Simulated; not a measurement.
# MnSiF6, r2SCAN +U with spin-orbit coupling: a self-consistent calculation at fixed positions

Program: an electronic-structure code (development build), plane waves with its own PAW datasets. The cell is a known structure type with other elements put in, then strained and with its atoms displaced. It was generated, and needn't be a real material.

## Input

Lengths are in Å, energies in eV and positions fractional. Keys for the starting density, mixing and convergence are left out.

```yaml
crystal:
  lattice:
    - [5.382008, 0.201032, 0.031365]
    - [-2.516905, 4.553028, -0.000124]
    - [-0.08811, -3.086347, 4.651083]
  atoms:
    - { symbol: Mn, position: [0.497827, 0.98084, 0.494135], spin: 4.5, spin_axis: [0.99929, 0.03733, 0.00582] }
    - { symbol: Si, position: [0.99453, 0.983511, 0.993316] }
    - { symbol: F, position: [0.3572, 0.502447, 0.23435] }
    - { symbol: F, position: [0.781578, 0.087302, 0.229098] }
    - { symbol: F, position: [0.142359, 0.886851, 0.223469] }
    - { symbol: F, position: [0.647776, 0.511162, 0.740724] }
    - { symbol: F, position: [0.230865, 0.886588, 0.740179] }
    - { symbol: F, position: [0.858, 0.113237, 0.750151] }
kpoints:
  mp_grid: { grid: [4, 5, 4], shift: [0.0, 0.0, 0.0] }
magnetization:
  noncollinear: true
  spin_orbit: true
scf:
  occupations: { method: cold, width: 0.0716 }
hamiltonian:
  pseudopotentials: { kind: paw_fr }
  xc: r2scan
  hubbard:
    projectors: all-electron-ortho-atomic
    sites: [{ species: Mn, l: d, u_eff: 6.99 }]
basis:
  ecutwfc: 500
```

## Result

- Free energy: -9403.7875 eV per cell, -1175.4734 eV per atom (its zero depends on the PAW datasets)
- Energy extrapolated to zero smearing: -9403.7875 eV per cell
- Valence electrons: 61
- k-points at the start of the run: 80
- Spin: spinor wavefunctions
- Total spin moment of the cell: about (5.0, 0.2, 0.0) μB

Electrons near each atom are the smooth valence density's integral over a sphere (radii in Å: Mn 1.40, Si 1.40, F 0.96). The spheres may overlap, only waves up to 11 Å⁻¹ are summed, and the values aren't ionic charges. The spin moments are the program's own, under a smooth weight round each atom that overlaps its neighbours', so an atom can show some of a neighbour's spin and they needn't add up to the total.

| Atom | Electrons | Spin moment (x, y, z), μB |
|---|---|---|
| Mn 1 | 14.24 | 4.39, 0.16, 0.03 |
| Si 2 | 3.72 | 0.04, 0.00, 0.00 |
| F 3 | 6.73 | 0.27, 0.01, 0.00 |
| F 4 | 6.73 | 0.09, 0.00, 0.00 |
| F 5 | 6.74 | 0.14, 0.01, 0.00 |
| F 6 | 6.71 | 0.13, 0.01, 0.00 |
| F 7 | 6.71 | 0.16, 0.01, 0.00 |
| F 8 | 6.72 | 0.21, 0.01, 0.00 |

Eigenvalues of the Hubbard occupation matrices (spin and orbital together):

- Mn 1 3d: 0.01 0.02 0.02 0.04 0.06 0.98 0.99 1.00 1.00 1.00

Long-wave Fourier components of the smooth valence density, as the integral over the cell of the density times exp(-iG·r), in electrons:

| h k l | d, Å | Re | Im |
|---|---|---|---|
| 0 0 1 | 4.661 | -8.69 | -0.20 |
| 1 0 0 | 4.565 | -8.26 | -0.07 |
| 0 1 -1 | 4.399 | -9.88 | -0.46 |
| 1 -1 0 | 4.280 | -8.41 | 2.11 |
| 1 0 -1 | 3.937 | 20.6 | -0.41 |
| 0 1 0 | 3.879 | 19.5 | 2.86 |
| 1 -1 1 | 3.799 | 20.6 | -1.11 |
| 1 0 1 | 2.845 | 4.80 | 0.00 |
| 0 1 -2 | 2.785 | 3.79 | 0.83 |
| 1 1 -1 | 2.773 | -2.29 | 2.35 |
| 1 -1 -1 | 2.753 | 3.29 | 0.15 |
| 2 -1 0 | 2.685 | -5.47 | 0.70 |
| 1 -2 1 | 2.599 | -1.68 | -4.13 |
| 1 0 -2 | 2.403 | -9.40 | 0.80 |

This state isn't known to be the ground state.
